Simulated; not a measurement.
# Sr2Mo2Se8, a composed functional: a self-consistent calculation at fixed positions

Program: an electronic-structure code (development build), plane waves with its own PAW datasets. The cell is a known structure type with other elements put in, at an estimated volume. It was generated, and needn't be a real material.

## Input

Lengths are in Å, energies in eV and positions fractional. Keys for the starting density, mixing and convergence are left out.

```yaml
crystal:
  lattice:
    - [0.0, 6.63808305, 0.0]
    - [6.63808305, 0.0, 0.0]
    - [3.31904202, 3.31904202, -7.4026141]
  atoms:
    - { symbol: Sr, position: [0.875, 0.625, 0.75] }
    - { symbol: Sr, position: [0.125, 0.375, 0.25] }
    - { symbol: Mo, position: [0.375, 0.125, 0.75] }
    - { symbol: Mo, position: [0.625, 0.875, 0.25] }
    - { symbol: Se, position: [0.1579, 0.2806, 0.9134] }
    - { symbol: Se, position: [0.7806, 0.9287, 0.4134] }
    - { symbol: Se, position: [0.4287, 0.806, 0.9134] }
    - { symbol: Se, position: [0.306, 0.6579, 0.4134] }
    - { symbol: Se, position: [0.8421, 0.7194, 0.0866] }
    - { symbol: Se, position: [0.2194, 0.0713, 0.5866] }
    - { symbol: Se, position: [0.5713, 0.194, 0.0866] }
    - { symbol: Se, position: [0.694, 0.3421, 0.5866] }
kpoints:
  mp_grid: { grid: [3, 3, 3], shift: [0.0, 0.0, 0.5] }
magnetization:
  spin_polarized: false
scf:
  occupations: { method: fermi_dirac }
  lower_state_search: "off"
hamiltonian:
  pseudopotentials: { kind: paw }
  xc: { exchange: { rpbe: 0.68, slater: 0.32 }, correlation: vwn5 }
basis:
  ecutwfc: 420
```

## Result

- Free energy: -60790.5915 eV per cell, -5065.8826 eV per atom (its zero depends on the PAW datasets)
- Energy extrapolated to zero smearing: -60790.5832 eV per cell
- Valence electrons: 176
- k-points at the start of the run: 6
- Spin: not polarised

Electrons near each atom are the smooth valence density's integral over a sphere (radii in Å: Sr 1.40, Mo 1.40, Se 1.40). The spheres may overlap, only waves up to 11 Å⁻¹ are summed, and the values aren't ionic charges.

| Atom | Electrons |
|---|---|
| Sr 1 | 8.02 |
| Sr 2 | 8.02 |
| Mo 3 | 13.52 |
| Mo 4 | 13.52 |
| Se 5 | 15.33 |
| Se 6 | 15.33 |
| Se 7 | 15.33 |
| Se 8 | 15.33 |
| Se 9 | 15.33 |
| Se 10 | 15.33 |
| Se 11 | 15.33 |
| Se 12 | 15.33 |

Long-wave Fourier components of the smooth valence density, as its integral over the cell times exp(-iG·r), in electrons:

| h k l | d, Å | Re | Im |
|---|---|---|---|
| 0 1 0 | 6.057 | 20.4 | 0.00 |
| 0 1 1 | 6.057 | 20.4 | 0.00 |
| 1 0 0 | 6.057 | -20.4 | 0.00 |
| 1 0 1 | 6.057 | 20.4 | 0.00 |
| 1 1 0 | 3.964 | -34.0 | 0.00 |
| 1 1 2 | 3.964 | 34.0 | 0.00 |
| 1 -1 1 | 3.964 | 34.0 | 0.00 |
| 1 -1 -1 | 3.964 | -34.0 | 0.00 |
| 0 1 2 | 3.961 | -26.7 | 0.00 |
| 0 1 -1 | 3.961 | -26.7 | 0.00 |
| 1 0 2 | 3.961 | 26.7 | 0.00 |
| 1 0 -1 | 3.961 | -26.7 | 0.00 |
| 0 0 2 | 3.701 | 15.7 | 0.00 |
| 0 2 1 | 3.319 | -24.7 | 0.00 |

This state isn't known to be the ground state.
